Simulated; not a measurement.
# Al3Y3Ge2Ni, PBE: a self-consistent calculation at fixed positions

Program: an electronic-structure code (development build), plane waves with its own PAW datasets. The cell is strained, with displaced atoms. It was generated, and needn't be a real material.

## Input

Lengths are in Å, energies in eV and positions fractional. Keys for the starting density, mixing and convergence are left out.

```yaml
crystal:
  lattice:
    - [3.540473, 6.11987, -0.012481]
    - [-3.591164, 6.149136, -0.076552]
    - [0.038329, -0.030751, 4.247611]
  atoms:
    - { symbol: Al, position: [0.249966, 0.769246, 0.476255] }
    - { symbol: Al, position: [0.811523, 0.988626, 0.466588] }
    - { symbol: Al, position: [0.022074, 0.226158, 0.493527] }
    - { symbol: "Y", position: [0.624153, 0.379821, 0.989493] }
    - { symbol: "Y", position: [0.385842, 0.004172, 0.024945] }
    - { symbol: "Y", position: [0.00155, 0.604979, 0.014259] }
    - { symbol: Ge, position: [0.322026, 0.337332, 0.468793] }
    - { symbol: Ge, position: [0.630534, 0.673379, 0.481145] }
    - { symbol: Ni, position: [0.977658, 0.056779, 0.973739] }
kpoints:
  mp_grid: { grid: [3, 3, 4], shift: [0.5, 0.0, 0.5] }
magnetization:
  spin_polarized: false
scf:
  occupations: { method: fermi_dirac }
  lower_state_search: "off"
hamiltonian:
  pseudopotentials: { kind: paw }
  xc: pbe
basis:
  ecutwfc: 420
```

## Result

- Free energy: -27593.8635 eV per cell, -3065.9848 eV per atom (its zero depends on the PAW datasets)
- Energy extrapolated to zero smearing: -27593.7902 eV per cell
- Valence electrons: 88
- k-points at the start of the run: 18
- Spin: not polarised

Electrons near each atom are the smooth valence density's integral over a sphere (radii in Å: Al 1.40, Y 1.40, Ge 1.40, Ni 1.38). The spheres may overlap, only waves up to 11 Å⁻¹ are summed, and the values aren't ionic charges.

| Atom | Electrons |
|---|---|
| Al 1 | 2.11 |
| Al 2 | 2.10 |
| Al 3 | 2.21 |
| Y 4 | 9.00 |
| Y 5 | 8.96 |
| Y 6 | 8.85 |
| Ge 7 | 13.06 |
| Ge 8 | 13.10 |
| Ni 9 | 17.84 |

Long-wave Fourier components of the smooth valence density, as its integral over the cell times exp(-iG·r), in electrons:

| h k l | d, Å | Re | Im |
|---|---|---|---|
| 0 1 0 | 6.186 | 1.30 | -6.18 |
| 1 0 0 | 6.143 | 1.16 | 0.09 |
| 1 1 0 | 6.134 | 3.18 | -5.63 |
| 0 0 1 | 4.247 | 10.5 | -2.92 |
| 1 -1 0 | 3.565 | 24.2 | -1.84 |
| 1 2 0 | 3.560 | 24.9 | -18.8 |
| 0 1 -1 | 3.539 | 18.5 | -9.12 |
| 2 1 0 | 3.535 | 25.9 | 17.8 |
| 1 1 -1 | 3.515 | 17.8 | -7.31 |
| 1 0 1 | 3.507 | 19.7 | 8.05 |
| 1 0 -1 | 3.480 | 24.0 | 0.23 |
| 1 1 1 | 3.468 | 19.6 | 3.25 |
| 0 1 1 | 3.465 | 20.3 | -3.32 |
| 0 2 0 | 3.093 | 6.72 | -8.47 |

This state isn't known to be the ground state.
